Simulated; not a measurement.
# Ce2Cr2Ge6, PBE: a self-consistent calculation at fixed positions

Program: an electronic-structure code (development build), plane waves with its own PAW datasets. The cell is a slab in vacuum. It was generated, and needn't be a real material.

## Input

Lengths are in Å, energies in eV and positions fractional. Keys for the starting density, mixing and convergence are left out.

```yaml
crystal:
  lattice:
    - [5.85153, 0.0, 0.0]
    - [-0.05978, -6.281699, 0.0]
    - [0.0, 0.0, 20.9419548]
  atoms:
    - { symbol: Ce, position: [0.757214, 0.250335, 0.58348439], spin: 1.0 }
    - { symbol: Ce, position: [0.265987, 0.247245, 0.41844784], spin: -1.0 }
    - { symbol: Cr, position: [0.975646, 0.750054, 0.49917647], spin: 3.0 }
    - { symbol: Cr, position: [0.520409, 0.741629, 0.49502334], spin: -3.0 }
    - { symbol: Ge, position: [0.251736, 0.027899, 0.54980842] }
    - { symbol: Ge, position: [0.759065, 0.009714, 0.4546067] }
    - { symbol: Ge, position: [0.246579, 0.759821, 0.40588379] }
    - { symbol: Ge, position: [0.753534, 0.486281, 0.45716193] }
    - { symbol: Ge, position: [0.256654, 0.462375, 0.5487942] }
    - { symbol: Ge, position: [0.758863, 0.749201, 0.59411621] }
kpoints:
  mp_grid: { grid: [3, 3, 1], shift: [0.5, 0.0, 0.0] }
magnetization:
  spin_polarized: true
  magnetic_field: 26.98
scf:
  occupations: { method: cold, width: 0.1456 }
hamiltonian:
  pseudopotentials: { kind: paw }
  xc: pbe
efield:
  axis: 3
  dipole_correction: true
  amplitude: -0.256
basis:
  ecutwfc: 420
```

## Result

- Free energy: -45674.6948 eV per cell, -4567.4695 eV per atom (its zero depends on the PAW datasets)
- Energy extrapolated to zero smearing: -45674.6954 eV per cell
- Valence electrons: 136
- k-points at the start of the run: 5
- Spin: collinear
- Total spin moment of the cell: about 2.4 μB

Electrons near each atom are the smooth valence density's integral over a sphere (radii in Å: Ce 1.40, Cr 1.40, Ge 1.40). The spheres may overlap, only waves up to 11 Å⁻¹ are summed, and the values aren't ionic charges. The spin moments are the program's own, from other spheres that don't overlap.

| Atom | Electrons | Spin moment, μB |
|---|---|---|
| Ce 1 | 9.33 | -1.01 |
| Ce 2 | 9.30 | 0.94 |
| Cr 3 | 13.79 | 1.16 |
| Cr 4 | 13.72 | 1.35 |
| Ge 5 | 12.80 | 0.00 |
| Ge 6 | 13.04 | -0.03 |
| Ge 7 | 12.82 | -0.01 |
| Ge 8 | 13.11 | -0.03 |
| Ge 9 | 12.81 | -0.01 |
| Ge 10 | 12.90 | -0.06 |

Long-wave Fourier components of the smooth valence density, as its integral over the cell times exp(-iG·r), in electrons:

| h k l | d, Å | Re | Im |
|---|---|---|---|
| 0 0 1 | 20.942 | -124 | 0.57 |
| 0 0 2 | 10.471 | 93.2 | -0.71 |
| 0 0 3 | 6.981 | -53.8 | 0.23 |
| 0 1 0 | 6.282 | 0.39 | 25.3 |
| 0 1 1 | 6.017 | 1.46 | -24.2 |
| 0 1 -1 | 6.017 | -1.76 | -22.9 |
| 1 0 0 | 5.851 | 0.75 | 3.48 |
| 1 0 1 | 5.635 | -8.55 | -2.95 |
| 1 0 -1 | 5.635 | 7.26 | -4.34 |
| 0 1 2 | 5.387 | -3.43 | 20.0 |
| 0 1 -2 | 5.387 | 2.50 | 18.0 |
| 0 0 4 | 5.236 | 17.5 | 0.79 |
| 1 0 2 | 5.108 | 9.87 | 2.96 |
| 1 0 -2 | 5.108 | -9.13 | 5.25 |

This state isn't known to be the ground state. An open f shell has many self-consistent states, and a run often ends in a higher one.
